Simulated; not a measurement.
# N8, a composed functional: a self-consistent calculation at fixed positions

Program: an electronic-structure code (development build), plane waves with its own PAW datasets. The cell is strained, with displaced atoms. It was generated, and needn't be a real material.

## Input

Lengths are in Å, energies in eV and positions fractional. Keys for the starting density, mixing and convergence are left out.

```yaml
crystal:
  lattice:
    - [5.54021717, -0.00609179, 0.00754299]
    - [-0.00609179, 5.57847806, 0.01004335]
    - [0.00754299, 0.01004335, 5.53721094]
  atoms:
    - { symbol: "N", position: [0.06091519, 0.05239618, 0.07331256] }
    - { symbol: "N", position: [0.44443347, 0.94147734, 0.54445838] }
    - { symbol: "N", position: [0.53172588, 0.44418099, 0.95692486] }
    - { symbol: "N", position: [0.93175514, 0.54411819, 0.42115675] }
    - { symbol: "N", position: [0.94982472, 0.94392976, 0.93940956] }
    - { symbol: "N", position: [0.56898433, 0.05658988, 0.44506703] }
    - { symbol: "N", position: [0.45840083, 0.5463379, 0.05206699] }
    - { symbol: "N", position: [0.04884345, 0.45953608, 0.55554646] }
kpoints:
  mp_grid: { grid: [3, 3, 3], shift: [0.5, 0.5, 0.0] }
magnetization:
  spin_polarized: false
scf:
  occupations: { method: cold, width: 0.0428 }
  lower_state_search: "off"
hamiltonian:
  pseudopotentials: { kind: paw }
  xc:
    exchange: { pbe: { weight: 1.0, kappa: 1.153, mu: 0.2194 } }
    correlation: pbesol
basis:
  ecutwfc: 420
```

## Result

- Free energy: -3082.2653 eV per cell, -385.2832 eV per atom (its zero depends on the PAW datasets)
- Energy extrapolated to zero smearing: -3082.2653 eV per cell
- Valence electrons: 40
- k-points at the start of the run: 14
- Spin: not polarised

Electrons near each atom are the smooth valence density's integral over a sphere (radii in Å: N 1.02). The spheres may overlap, only waves up to 11 Å⁻¹ are summed, and the values aren't ionic charges.

| Atom | Electrons |
|---|---|
| N 1 | 5.38 |
| N 2 | 5.58 |
| N 3 | 6.48 |
| N 4 | 5.55 |
| N 5 | 5.38 |
| N 6 | 5.58 |
| N 7 | 6.48 |
| N 8 | 5.55 |

Long-wave Fourier components of the smooth valence density, as its integral over the cell times exp(-iG·r), in electrons:

| h k l | d, Å | Re | Im |
|---|---|---|---|
| 0 1 0 | 5.578 | -0.38 | -0.01 |
| 1 0 0 | 5.540 | -0.31 | 0.29 |
| 0 0 1 | 5.537 | 0.09 | -1.40 |
| 0 1 1 | 3.937 | -0.84 | 0.00 |
| 1 -1 0 | 3.935 | 0.40 | -0.41 |
| 1 1 0 | 3.927 | 0.48 | 0.16 |
| 0 1 -1 | 3.923 | -0.27 | -0.40 |
| 1 0 1 | 3.922 | 0.02 | -1.20 |
| 1 0 -1 | 3.911 | -0.90 | -0.68 |
| 1 1 1 | 3.210 | 21.3 | 0.73 |
| 1 -1 -1 | 3.209 | 23.7 | -0.43 |
| 1 -1 1 | 3.207 | 22.6 | -0.35 |
| 1 1 -1 | 3.196 | 23.0 | 0.36 |
| 0 2 0 | 2.789 | 19.3 | 0.33 |

This state isn't known to be the ground state.
